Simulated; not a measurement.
# TiS, PBE: a self-consistent calculation at fixed positions

Program: an electronic-structure code (development build), plane waves with its own PAW datasets. The cell is a known structure type with other elements put in, then strained and with its atoms displaced. It was generated, and needn't be a real material.

## Input

Lengths are in Å, energies in eV and positions fractional. Keys for the starting density, mixing and convergence are left out.

```yaml
crystal:
  lattice:
    - [0.003666, 2.573932, 2.481121]
    - [2.553874, -0.073194, 2.557982]
    - [2.491542, 2.58846, -0.010862]
  atoms:
    - { symbol: Ti, position: [0.009016, 0.979448, 0.007041] }
    - { symbol: S, position: [0.498768, 0.501865, 0.499288] }
kpoints:
  mp_grid: { grid: [6, 6, 6], shift: [0.5, 0.5, 0.0] }
magnetization:
  spin_polarized: false
scf:
  occupations: { method: fermi_dirac, width: 0.1091 }
  lower_state_search: "off"
hamiltonian:
  pseudopotentials: { kind: paw }
  xc: pbe
basis:
  ecutwfc: 420
```

## Result

- Free energy: -3404.1113 eV per cell, -1702.0557 eV per atom (its zero depends on the PAW datasets)
- Energy extrapolated to zero smearing: -3404.0677 eV per cell
- Valence electrons: 18
- k-points at the start of the run: 108
- Spin: not polarised

Electrons near each atom are the smooth valence density's integral over a sphere (radii in Å: Ti 1.40, S 1.32). The spheres may overlap, only waves up to 11 Å⁻¹ are summed, and the values aren't ionic charges.

| Atom | Electrons |
|---|---|
| Ti 1 | 10.87 |
| S 2 | 5.55 |

Long-wave Fourier components of the smooth valence density, as its integral over the cell times exp(-iG·r), in electrons:

| h k l | d, Å | Re | Im |
|---|---|---|---|
| 0 1 0 | 3.030 | 4.60 | 1.01 |
| 0 0 1 | 2.932 | 4.62 | -0.34 |
| 1 1 1 | 2.919 | 4.61 | 0.21 |
| 1 0 0 | 2.910 | 4.60 | -0.43 |
| 1 0 1 | 2.616 | 8.46 | -0.64 |
| 1 1 0 | 2.523 | 8.04 | 0.45 |
| 0 1 1 | 2.520 | 8.02 | 0.52 |
| 0 1 -1 | 1.847 | 4.82 | 0.74 |
| 1 -1 0 | 1.835 | 4.74 | -0.78 |
| 1 2 1 | 1.806 | 4.59 | 0.65 |
| 1 1 2 | 1.795 | 4.60 | -0.07 |
| 2 1 1 | 1.786 | 4.55 | -0.11 |
| 1 0 -1 | 1.761 | 4.39 | -0.05 |
| 1 -1 1 | 1.596 | 3.27 | -0.79 |

This state isn't known to be the ground state.
